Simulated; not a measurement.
# SbMn3, PBE0: a self-consistent calculation at fixed positions

Program: an electronic-structure code (development build), plane waves with its own PAW datasets. The cell is a crystal's, with a point defect. It was generated, and needn't be a real material.

## Input

Lengths are in Å, energies in eV and positions fractional. Keys for the starting density, mixing and convergence are left out.

```yaml
crystal:
  lattice:
    - [3.925762, 0.032954, 0.028777]
    - [0.032954, 3.926573, -0.002305]
    - [0.028777, -0.002305, 3.976805]
  atoms:
    - { symbol: Sb, position: [0.029706, 0.478655, 0.507693], spin: 0.0 }
    - { symbol: Mn, position: [0.529114, 0.94365, 0.567487], spin: 4.5 }
    - { symbol: Mn, position: [0.490029, 0.548996, 0.994371], spin: 4.5 }
    - { symbol: Mn, position: [0.969235, 0.079693, 0.948386], spin: 4.5 }
kpoints:
  mp_grid: { grid: [5, 5, 5], shift: [0, 0, 0] }
magnetization:
  spin_polarized: true
scf:
  occupations: { method: fermi_dirac, width: 0.0166 }
hamiltonian:
  pseudopotentials: { kind: paw }
  xc: pbe0
basis:
  ecutwfc: 420
```

## Result

- Free energy: -18180.9224 eV per cell, -4545.2306 eV per atom (its zero depends on the PAW datasets)
- Energy extrapolated to zero smearing: -18180.9223 eV per cell
- Valence electrons: 60
- k-points at the start of the run: 63
- Spin: collinear
- Total spin moment of the cell: about 3.6 μB

Electrons near each atom are the smooth valence density's integral over a sphere (radii in Å: Sb 1.40, Mn 1.40). The spheres may overlap, only waves up to 11 Å⁻¹ are summed, and the values aren't ionic charges. The spin moments are the program's own, from other spheres that don't overlap.

| Atom | Electrons | Spin moment, μB |
|---|---|---|
| Sb 1 | 13.56 | 0.00 |
| Mn 2 | 14.56 | -3.72 |
| Mn 3 | 14.50 | 3.68 |
| Mn 4 | 14.67 | 3.40 |

Long-wave Fourier components of the smooth valence density, as its integral over the cell times exp(-iG·r), in electrons:

| h k l | d, Å | Re | Im |
|---|---|---|---|
| 0 0 1 | 3.977 | 1.69 | 9.76 |
| 0 1 0 | 3.926 | -0.37 | 0.54 |
| 1 0 0 | 3.925 | -1.31 | 1.74 |
| 1 0 1 | 2.814 | -1.35 | 0.27 |
| 1 1 0 | 2.799 | 0.94 | -6.72 |
| 0 1 -1 | 2.796 | -1.36 | -9.53 |
| 0 1 1 | 2.792 | -1.22 | 2.29 |
| 1 0 -1 | 2.773 | 1.24 | 1.94 |
| 1 -1 0 | 2.753 | 0.37 | 17.5 |
| 1 1 1 | 2.299 | 32.0 | -4.45 |
| 1 1 -1 | 2.279 | 28.8 | -2.70 |
| 1 -1 1 | 2.275 | 23.2 | 1.20 |
| 1 -1 -1 | 2.252 | 30.5 | 3.02 |
| 0 0 2 | 1.988 | 24.1 | -1.02 |

This state isn't known to be the ground state.
